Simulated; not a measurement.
# Nb4Hf6Ga6, a composed functional: a self-consistent calculation at fixed positions

Program: an electronic-structure code (development build), plane waves with its own PAW datasets. The cell is strained, with displaced atoms. It was generated, and needn't be a real material.

## Input

Lengths are in Å, energies in eV and positions fractional. Keys for the starting density, mixing and convergence are left out.

```yaml
crystal:
  lattice:
    - [3.997075, 6.902442, 0.020533]
    - [-3.86674, 6.827193, 0.019373]
    - [0.000802, 0.015928, 5.35965]
  atoms:
    - { symbol: Nb, position: [0.328255, 0.333407, 0.99723] }
    - { symbol: Nb, position: [0.670887, 0.653635, 0.485916] }
    - { symbol: Nb, position: [0.658558, 0.664424, 0.01207] }
    - { symbol: Nb, position: [0.326722, 0.32997, 0.514505] }
    - { symbol: Hf, position: [0.249503, 0.74752, 0.254568] }
    - { symbol: Hf, position: [0.234297, 0.001255, 0.741156] }
    - { symbol: Hf, position: [0.989069, 0.250094, 0.258423] }
    - { symbol: Hf, position: [0.758056, 0.240227, 0.747808] }
    - { symbol: Hf, position: [0.757509, 0.008809, 0.24898] }
    - { symbol: Hf, position: [0.003623, 0.751189, 0.748744] }
    - { symbol: Ga, position: [0.612172, 0.385201, 0.255644] }
    - { symbol: Ga, position: [0.603115, 0.996932, 0.762822] }
    - { symbol: Ga, position: [0.00788, 0.612117, 0.254816] }
    - { symbol: Ga, position: [0.38618, 0.626005, 0.745712] }
    - { symbol: Ga, position: [0.382244, 0.008399, 0.252128] }
    - { symbol: Ga, position: [0.998243, 0.394601, 0.756007] }
kpoints:
  mp_grid: { grid: [3, 3, 4], shift: [0.5, 0.0, 0.5] }
magnetization:
  spin_polarized: false
scf:
  occupations: { method: fermi_dirac }
  lower_state_search: "off"
hamiltonian:
  pseudopotentials: { kind: paw }
  xc: { exchange: pbe, correlation: lyp }
basis:
  ecutwfc: 420
```

## Result

- Free energy: -135161.9444 eV per cell, -8447.6215 eV per atom (its zero depends on the PAW datasets)
- Energy extrapolated to zero smearing: -135161.7863 eV per cell
- Valence electrons: 286
- k-points at the start of the run: 18
- Spin: not polarised

Electrons near each atom are the smooth valence density's integral over a sphere (radii in Å: Nb 1.40, Hf 1.40, Ga 1.40). The spheres may overlap, only waves up to 11 Å⁻¹ are summed, and the values aren't ionic charges.

| Atom | Electrons |
|---|---|
| Nb 1 | 11.47 |
| Nb 2 | 11.48 |
| Nb 3 | 11.47 |
| Nb 4 | 11.48 |
| Hf 5 | 24.00 |
| Hf 6 | 24.04 |
| Hf 7 | 24.02 |
| Hf 8 | 23.97 |
| Hf 9 | 24.01 |
| Hf 10 | 23.98 |
| Ga 11 | 12.61 |
| Ga 12 | 12.46 |
| Ga 13 | 12.53 |
| Ga 14 | 12.55 |
| Ga 15 | 12.48 |
| Ga 16 | 12.54 |

Long-wave Fourier components of the smooth valence density, as its integral over the cell times exp(-iG·r), in electrons:

| h k l | d, Å | Re | Im |
|---|---|---|---|
| 1 0 0 | 6.880 | 17.4 | -0.82 |
| 1 1 0 | 6.864 | 18.9 | -1.04 |
| 0 1 0 | 6.767 | 13.3 | -1.55 |
| 0 0 1 | 5.360 | -3.25 | -0.62 |
| 1 1 1 | 4.236 | -2.35 | 0.64 |
| 1 0 1 | 4.234 | 1.56 | 3.68 |
| 1 0 -1 | 4.222 | -5.74 | -0.15 |
| 1 1 -1 | 4.212 | -1.84 | 4.35 |
| 0 1 1 | 4.207 | -0.38 | 2.99 |
| 0 1 -1 | 4.196 | 1.23 | -1.69 |
| 2 1 0 | 3.988 | -27.0 | 3.82 |
| 1 -1 0 | 3.931 | -34.9 | 1.50 |
| 1 2 0 | 3.922 | -27.6 | 2.70 |
| 2 0 0 | 3.440 | -27.9 | 0.43 |

This state isn't known to be the ground state.
